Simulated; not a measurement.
# Mn4Sn2, PBE: a self-consistent calculation at fixed positions

Program: an electronic-structure code (development build), plane waves with its own PAW datasets. The cell matches entry 1538808 of the Crystallography Open Database, at 1.006 times its volume per atom.

## Input

Lengths are in Å, energies in eV and positions fractional. Keys for the starting density, mixing and convergence are left out.

```yaml
crystal:
  lattice:
    - [2.200357, 3.811127, 0.0]
    - [-2.200357, 3.811127, 0.0]
    - [0.0, 0.0, 5.467828]
  atoms:
    - { symbol: Mn, position: [0.3333, 0.3334, 0.75] }
    - { symbol: Mn, position: [0.6666, 0.6667, 0.25] }
    - { symbol: Mn, position: [0.0, 0.0, 0.0] }
    - { symbol: Mn, position: [0.0, 0.0, 0.5] }
    - { symbol: Sn, position: [0.3333, 0.3334, 0.25] }
    - { symbol: Sn, position: [0.6666, 0.6667, 0.75] }
kpoints:
  mp_grid: { grid: [5, 5, 4], shift: [0.0, 0.0, 0.0] }
magnetization:
  spin_polarized: false
scf:
  occupations: { method: fermi_dirac }
  lower_state_search: "off"
hamiltonian:
  pseudopotentials: { kind: paw }
  xc: pbe
basis:
  ecutwfc: 420
```

## Result

- Free energy: -27640.1558 eV per cell, -4606.6926 eV per atom (its zero depends on the PAW datasets)
- Energy extrapolated to zero smearing: -27639.8483 eV per cell
- Valence electrons: 88
- k-points at the start of the run: 27
- Spin: not polarised

Electrons near each atom are the smooth valence density's integral over a sphere (radii in Å: Mn 1.40, Sn 1.40). The spheres may overlap, only waves up to 11 Å⁻¹ are summed, and the values aren't ionic charges.

| Atom | Electrons |
|---|---|
| Mn 1 | 14.67 |
| Mn 2 | 14.67 |
| Mn 3 | 14.39 |
| Mn 4 | 14.39 |
| Sn 5 | 12.56 |
| Sn 6 | 12.56 |

Long-wave Fourier components of the smooth valence density, as its integral over the cell times exp(-iG·r), in electrons:

| h k l | d, Å | Re | Im |
|---|---|---|---|
| 0 1 0 | 3.811 | 2.04 | 0.01 |
| 1 0 0 | 3.811 | 2.04 | -0.01 |
| 1 1 0 | 3.811 | 2.05 | 0.00 |
| 0 1 1 | 3.127 | 3.92 | 0.00 |
| 0 1 -1 | 3.127 | -3.92 | 0.00 |
| 1 0 1 | 3.127 | 3.92 | 0.00 |
| 1 0 -1 | 3.127 | -3.92 | 0.00 |
| 1 1 1 | 3.127 | -3.92 | 0.00 |
| 1 1 -1 | 3.127 | 3.92 | 0.00 |
| 0 0 2 | 2.734 | -15.1 | 0.00 |
| 0 1 2 | 2.221 | 30.7 | 0.00 |
| 0 1 -2 | 2.221 | 30.7 | 0.00 |
| 1 0 2 | 2.221 | 30.7 | 0.00 |
| 1 0 -2 | 2.221 | 30.7 | 0.00 |

This state isn't known to be the ground state.
